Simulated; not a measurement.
# BaZn, r2SCAN: a self-consistent calculation at fixed positions

Program: an electronic-structure code (development build), plane waves with its own PAW datasets. The system is an isolated atom, molecule or cluster in a periodic box.

## Input

Lengths are in Å, energies in eV and positions fractional. Keys for the starting density, mixing and convergence are left out.

```yaml
crystal:
  lattice:
    - [9.00332, 0.0, 0.0]
    - [0.0, 11.871024, 0.0]
    - [0.0, 0.0, 10.687108]
  atoms:
    - { symbol: Ba, position: [0.474272, 0.195671, 0.566127] }
    - { symbol: Zn, position: [0.427621, 0.397848, 0.406636] }
kpoints:
  mp_grid: { grid: [1, 1, 1], shift: [0.0, 0.0, 0.0] }
magnetization:
  spin_polarized: false
scf:
  occupations: { method: fermi_dirac, width: 0.0513 }
  lower_state_search: "off"
hamiltonian:
  pseudopotentials: { kind: paw }
  xc: r2scan
basis:
  ecutwfc: 500
```

## Result

- Free energy: -9286.3680 eV per cell, -4643.1840 eV per atom (its zero depends on the PAW datasets)
- Energy extrapolated to zero smearing: -9286.3490 eV per cell
- Valence electrons: 22
- k-points at the start of the run: 1
- Spin: not polarised

Electrons near each atom are the smooth valence density's integral over a sphere (radii in Å: Ba 1.40, Zn 1.40). The spheres may overlap, only waves up to 11 Å⁻¹ are summed, and the values aren't ionic charges.

| Atom | Electrons |
|---|---|
| Ba 1 | 7.23 |
| Zn 2 | 10.93 |

Long-wave Fourier components of the smooth valence density, as its integral over the cell times exp(-iG·r), in electrons:

| h k l | d, Å | Re | Im |
|---|---|---|---|
| 0 1 0 | 11.871 | -6.17 | -15.5 |
| 0 0 1 | 10.687 | -17.7 | -2.81 |
| 1 0 0 | 9.003 | -18.4 | -6.34 |
| 0 1 1 | 7.943 | 4.38 | 18.6 |
| 0 1 -1 | 7.943 | 5.59 | 6.48 |
| 1 1 0 | 7.173 | 1.37 | 16.6 |
| 1 -1 0 | 7.173 | 9.56 | -9.58 |
| 1 0 1 | 6.886 | 12.8 | 7.69 |
| 1 0 -1 | 6.886 | 17.2 | 2.63 |
| 1 1 1 | 5.956 | 1.79 | -17.6 |
| 1 1 -1 | 5.956 | -3.83 | -9.50 |
| 1 -1 1 | 5.956 | -6.09 | 1.56 |
| 1 -1 -1 | 5.956 | -9.35 | 14.3 |
| 0 2 0 | 5.936 | -2.46 | 5.76 |

This state isn't known to be the ground state.
